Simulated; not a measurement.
# B2O6Li2Cd2, PBE: a self-consistent calculation at fixed positions

Program: an electronic-structure code (development build), plane waves with its own PAW datasets. The cell is disordered. It was generated, and needn't be a real material.

## Input

Lengths are in Å, energies in eV and positions fractional. Keys for the starting density, mixing and convergence are left out.

```yaml
crystal:
  lattice:
    - [5.393814, -0.849228, 0.154579]
    - [0.556436, 4.880956, 0.630472]
    - [0.235193, 0.048061, 5.075416]
  atoms:
    - { symbol: B, position: [0.568453, 0.967147, 0.698678] }
    - { symbol: B, position: [0.420374, 0.559139, 0.058705] }
    - { symbol: O, position: [0.449059, 0.253882, 0.4169] }
    - { symbol: O, position: [0.680172, 0.471433, 0.530731] }
    - { symbol: O, position: [0.702659, 0.041311, 0.343738] }
    - { symbol: O, position: [0.687061, 0.7121, 0.230827] }
    - { symbol: Li, position: [0.264639, 0.140865, 0.975104] }
    - { symbol: Li, position: [0.969529, 0.16473, 0.602831] }
    - { symbol: Cd, position: [0.913127, 0.626091, 0.849022] }
    - { symbol: Cd, position: [0.284936, 0.787602, 0.431833] }
    - { symbol: O, position: [0.974518, 0.523503, 0.294372] }
    - { symbol: O, position: [0.656135, 0.03665, 0.019252] }
kpoints:
  mp_grid: { grid: [4, 4, 4], shift: [0.5, 0.0, 0.5] }
magnetization:
  spin_polarized: false
scf:
  occupations: { method: cold, width: 0.0808 }
  lower_state_search: "off"
hamiltonian:
  pseudopotentials: { kind: paw }
  xc: pbe
basis:
  ecutwfc: 420
```

## Result

- Free energy: -20609.8479 eV per cell, -1717.4873 eV per atom (its zero depends on the PAW datasets)
- Energy extrapolated to zero smearing: -20609.8472 eV per cell
- Valence electrons: 88
- k-points at the start of the run: 32
- Spin: not polarised

Electrons near each atom are the smooth valence density's integral over a sphere (radii in Å: B 1.15, O 0.95, Li 1.40, Cd 1.40). The spheres may overlap, only waves up to 11 Å⁻¹ are summed, and the values aren't ionic charges.

| Atom | Electrons |
|---|---|
| B 1 | 2.47 |
| B 2 | 2.22 |
| O 3 | 5.42 |
| O 4 | 5.40 |
| O 5 | 5.48 |
| O 6 | 5.45 |
| Li 7 | 2.70 |
| Li 8 | 2.91 |
| Cd 9 | 18.75 |
| Cd 10 | 18.82 |
| O 11 | 5.43 |
| O 12 | 5.50 |

Long-wave Fourier components of the smooth valence density, as its integral over the cell times exp(-iG·r), in electrons:

| h k l | d, Å | Re | Im |
|---|---|---|---|
| 1 0 0 | 5.441 | 0.40 | 8.72 |
| 0 0 1 | 5.014 | -12.2 | -7.32 |
| 0 1 0 | 4.897 | -6.84 | 22.9 |
| 1 0 1 | 3.841 | 4.74 | 26.5 |
| 0 1 1 | 3.789 | -2.75 | -8.62 |
| 1 -1 0 | 3.733 | -20.1 | -14.8 |
| 1 1 0 | 3.553 | -10.4 | 2.21 |
| 1 0 -1 | 3.550 | 15.5 | 0.96 |
| 0 1 -1 | 3.274 | -2.80 | 4.73 |
| 1 1 1 | 3.141 | -22.1 | 1.29 |
| 1 -1 -1 | 3.079 | -1.38 | -4.50 |
| 1 -1 1 | 2.917 | 20.2 | 3.48 |
| 2 0 0 | 2.721 | -7.57 | 9.56 |
| 1 1 -1 | 2.706 | -20.2 | 15.0 |

This state isn't known to be the ground state.
